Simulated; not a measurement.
# F8K2Au2, r2SCAN: a self-consistent calculation at fixed positions

Program: an electronic-structure code (development build), plane waves with its own PAW datasets. The cell matches entry 1510138 of the Crystallography Open Database, at 1.030 times its volume per atom.

## Input

Lengths are in Å, energies in eV and positions fractional. Keys for the starting density, mixing and convergence are left out.

```yaml
crystal:
  lattice:
    - [0.0, 6.049901, 0.0]
    - [6.049901, 0.0, 0.0]
    - [3.024951, 3.024951, -5.746901]
  atoms:
    - { symbol: F, position: [0.785, 0.285, 0.764] }
    - { symbol: F, position: [0.285, 0.451, 0.764] }
    - { symbol: F, position: [0.451, 0.951, 0.764] }
    - { symbol: F, position: [0.951, 0.785, 0.764] }
    - { symbol: F, position: [0.715, 0.549, 0.236] }
    - { symbol: F, position: [0.215, 0.715, 0.236] }
    - { symbol: F, position: [0.049, 0.215, 0.236] }
    - { symbol: F, position: [0.549, 0.049, 0.236] }
    - { symbol: K, position: [0.25, 0.25, 0.5] }
    - { symbol: K, position: [0.75, 0.75, 0.5] }
    - { symbol: Au, position: [0.5, 0.0, 0.0] }
    - { symbol: Au, position: [0.0, 0.5, 0.0] }
kpoints:
  mp_grid: { grid: [4, 4, 3], shift: [0.5, 0.5, 0.5] }
magnetization:
  spin_polarized: false
scf:
  occupations: { method: fermi_dirac }
  lower_state_search: "off"
hamiltonian:
  pseudopotentials: { kind: paw }
  xc: r2scan
basis:
  ecutwfc: 500
```

## Result

- Free energy: -35890.2703 eV per cell, -2990.8559 eV per atom (its zero depends on the PAW datasets)
- Energy extrapolated to zero smearing: -35890.2703 eV per cell
- Valence electrons: 112
- k-points at the start of the run: 16
- Spin: not polarised

Electrons near each atom are the smooth valence density's integral over a sphere (radii in Å: F 0.96, K 1.40, Au 1.40). The spheres may overlap, only waves up to 11 Å⁻¹ are summed, and the values aren't ionic charges.

| Atom | Electrons |
|---|---|
| F 1 | 6.70 |
| F 2 | 6.70 |
| F 3 | 6.70 |
| F 4 | 6.70 |
| F 5 | 6.70 |
| F 6 | 6.70 |
| F 7 | 6.70 |
| F 8 | 6.70 |
| K 9 | 7.83 |
| K 10 | 7.83 |
| Au 11 | 18.02 |
| Au 12 | 18.02 |

Long-wave Fourier components of the smooth valence density, as its integral over the cell times exp(-iG·r), in electrons:

| h k l | d, Å | Re | Im |
|---|---|---|---|
| 0 0 1 | 5.747 | 22.3 | 0.00 |
| 1 -1 0 | 4.278 | -28.4 | 0.00 |
| 1 1 1 | 4.278 | -28.4 | 0.00 |
| 1 1 0 | 3.432 | -37.8 | 0.00 |
| 1 -1 1 | 3.432 | -37.8 | 0.00 |
| 1 -1 -1 | 3.432 | -37.8 | 0.00 |
| 1 1 2 | 3.432 | -37.8 | 0.00 |
| 0 2 1 | 3.025 | 11.2 | 0.00 |
| 2 0 1 | 3.025 | 11.2 | 0.00 |
| 0 0 2 | 2.873 | -10.1 | 0.00 |
| 0 2 0 | 2.677 | 9.70 | 0.00 |
| 0 2 2 | 2.677 | 9.70 | 0.00 |
| 2 0 0 | 2.677 | 9.70 | 0.00 |
| 2 0 2 | 2.677 | 9.70 | 0.00 |

This state isn't known to be the ground state.
